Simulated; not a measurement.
# H2Au2Eu2, PBE: a self-consistent calculation at fixed positions

Program: an electronic-structure code (development build), plane waves with its own PAW datasets. The cell is a known structure type with other elements put in, then strained and with its atoms displaced. It was generated, and needn't be a real material.

## Input

Lengths are in Å, energies in eV and positions fractional. Keys for the starting density, mixing and convergence are left out.

```yaml
crystal:
  lattice:
    - [2.009056, 3.511991, 0.053317]
    - [-2.065094, 3.544345, 0.091156]
    - [-0.068772, 0.151603, 7.427786]
  atoms:
    - { symbol: H, position: [0.364431, 0.404787, 0.24602] }
    - { symbol: H, position: [0.630485, 0.706946, 0.739895] }
    - { symbol: Au, position: [0.378307, 0.322931, 0.742586] }
    - { symbol: Au, position: [0.557996, 0.708353, 0.255908] }
    - { symbol: Eu, position: [0.020415, 0.02893, 0.956238] }
    - { symbol: Eu, position: [0.979461, 0.944817, 0.453107] }
kpoints:
  mp_grid: { grid: [5, 5, 3], shift: [0.0, 0.5, 0.0] }
magnetization:
  spin_polarized: false
scf:
  occupations: { method: fermi_dirac }
  lower_state_search: "off"
hamiltonian:
  pseudopotentials: { kind: paw }
  xc: pbe
basis:
  ecutwfc: 420
```

## Result

- Free energy: -43851.0532 eV per cell, -7308.5089 eV per atom (its zero depends on the PAW datasets)
- Energy extrapolated to zero smearing: -43850.2208 eV per cell
- Valence electrons: 74
- k-points at the start of the run: 38
- Spin: not polarised

Electrons near each atom are the smooth valence density's integral over a sphere (radii in Å: H 0.66, Au 1.40, Eu 1.40). The spheres may overlap, only waves up to 11 Å⁻¹ are summed, and the values aren't ionic charges.

| Atom | Electrons |
|---|---|
| H 1 | 0.61 |
| H 2 | 0.54 |
| Au 3 | 17.99 |
| Au 4 | 18.13 |
| Eu 5 | 14.85 |
| Eu 6 | 14.97 |

Long-wave Fourier components of the smooth valence density, as its integral over the cell times exp(-iG·r), in electrons:

| h k l | d, Å | Re | Im |
|---|---|---|---|
| 0 0 1 | 7.422 | -1.42 | -0.29 |
| 0 0 2 | 3.711 | -9.74 | 12.0 |
| 0 1 0 | 3.551 | 11.0 | 3.00 |
| 1 1 0 | 3.526 | 14.5 | 1.28 |
| 1 0 0 | 3.504 | -1.28 | -4.49 |
| 0 1 1 | 3.249 | 24.6 | -7.15 |
| 1 1 1 | 3.236 | -19.8 | -10.5 |
| 1 0 1 | 3.174 | 13.5 | 0.07 |
| 1 0 -1 | 3.163 | -11.6 | -4.71 |
| 0 1 -1 | 3.159 | -22.4 | -3.08 |
| 1 1 -1 | 3.136 | 21.1 | -4.49 |
| 0 1 2 | 2.613 | 19.1 | 9.14 |
| 1 1 2 | 2.610 | 18.2 | 9.95 |
| 1 0 2 | 2.554 | 29.9 | 12.2 |

This state isn't known to be the ground state.
